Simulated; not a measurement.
# Cs4O8Li2Mo2, r2SCAN: a self-consistent calculation at fixed positions

Program: an electronic-structure code (development build), plane waves with its own PAW datasets. The cell is a known structure type with other elements put in, at an estimated volume. It was generated, and needn't be a real material.

## Input

Lengths are in Å, energies in eV and positions fractional. Keys for the starting density, mixing and convergence are left out.

```yaml
crystal:
  lattice:
    - [6.191399, 0.0, 0.0]
    - [3.0957, -6.199513, 0.0]
    - [0.0, 0.0, -8.270411]
  atoms:
    - { symbol: Cs, position: [0.3936, 0.2128, 0.0489] }
    - { symbol: Cs, position: [0.6064, 0.7872, 0.5489] }
    - { symbol: O, position: [0.3626, 0.2748, 0.4132] }
    - { symbol: O, position: [0.6374, 0.7252, 0.9132] }
    - { symbol: O, position: [0.1024, 0.323, 0.7118] }
    - { symbol: O, position: [0.8976, 0.677, 0.2118] }
    - { symbol: O, position: [0.5746, 0.323, 0.7118] }
    - { symbol: O, position: [0.4254, 0.677, 0.2118] }
    - { symbol: Li, position: [0.8011, 0.3978, 0.8191] }
    - { symbol: Li, position: [0.1989, 0.6022, 0.3191] }
    - { symbol: Cs, position: [0.9317, 0.1366, 0.4074] }
    - { symbol: Cs, position: [0.0683, 0.8634, 0.9074] }
    - { symbol: O, position: [0.1617, 0.6766, 0.5609] }
    - { symbol: O, position: [0.8383, 0.3234, 0.0609] }
    - { symbol: Mo, position: [0.302, 0.396, 0.6059] }
    - { symbol: Mo, position: [0.698, 0.604, 0.1059] }
kpoints:
  mp_grid: { grid: [3, 3, 2], shift: [0.0, 0.0, 0.0] }
magnetization:
  spin_polarized: false
scf:
  occupations: { method: fermi_dirac }
  lower_state_search: "off"
hamiltonian:
  pseudopotentials: { kind: paw }
  xc: r2scan
basis:
  ecutwfc: 500
```

## Result

- Free energy: -37648.7270 eV per cell, -2353.0454 eV per atom (its zero depends on the PAW datasets)
- Energy extrapolated to zero smearing: -37648.5344 eV per cell
- Valence electrons: 118
- k-points at the start of the run: 8
- Spin: not polarised

Electrons near each atom are the smooth valence density's integral over a sphere (radii in Å: Cs 1.40, O 0.95, Li 1.40, Mo 1.40). The spheres may overlap, only waves up to 11 Å⁻¹ are summed, and the values aren't ionic charges.

| Atom | Electrons |
|---|---|
| Cs 1 | 6.70 |
| Cs 2 | 6.70 |
| O 3 | 5.78 |
| O 4 | 5.78 |
| O 5 | 5.79 |
| O 6 | 5.79 |
| O 7 | 5.79 |
| O 8 | 5.79 |
| Li 9 | 3.50 |
| Li 10 | 3.50 |
| Cs 11 | 6.69 |
| Cs 12 | 6.69 |
| O 13 | 5.78 |
| O 14 | 5.78 |
| Mo 15 | 14.64 |
| Mo 16 | 14.64 |

Long-wave Fourier components of the smooth valence density, as its integral over the cell times exp(-iG·r), in electrons:

| h k l | d, Å | Re | Im |
|---|---|---|---|
| 0 1 0 | 6.199 | -27.9 | 0.00 |
| 1 0 0 | 5.539 | -6.55 | 0.00 |
| 1 1 0 | 5.539 | -6.55 | 0.00 |
| 0 1 1 | 4.961 | 12.4 | 10.5 |
| 0 1 -1 | 4.961 | -12.4 | 10.5 |
| 1 0 1 | 4.602 | 9.29 | 23.3 |
| 1 0 -1 | 4.602 | -9.29 | 23.3 |
| 1 1 1 | 4.602 | -9.29 | -23.3 |
| 1 1 -1 | 4.602 | 9.29 | -23.3 |
| 0 0 2 | 4.135 | 7.25 | -20.0 |
| 0 1 2 | 3.440 | 6.20 | 20.1 |
| 0 1 -2 | 3.440 | 6.20 | -20.1 |
| 1 2 0 | 3.438 | 16.5 | 0.00 |
| 1 -1 0 | 3.438 | 16.5 | 0.00 |

This state isn't known to be the ground state.
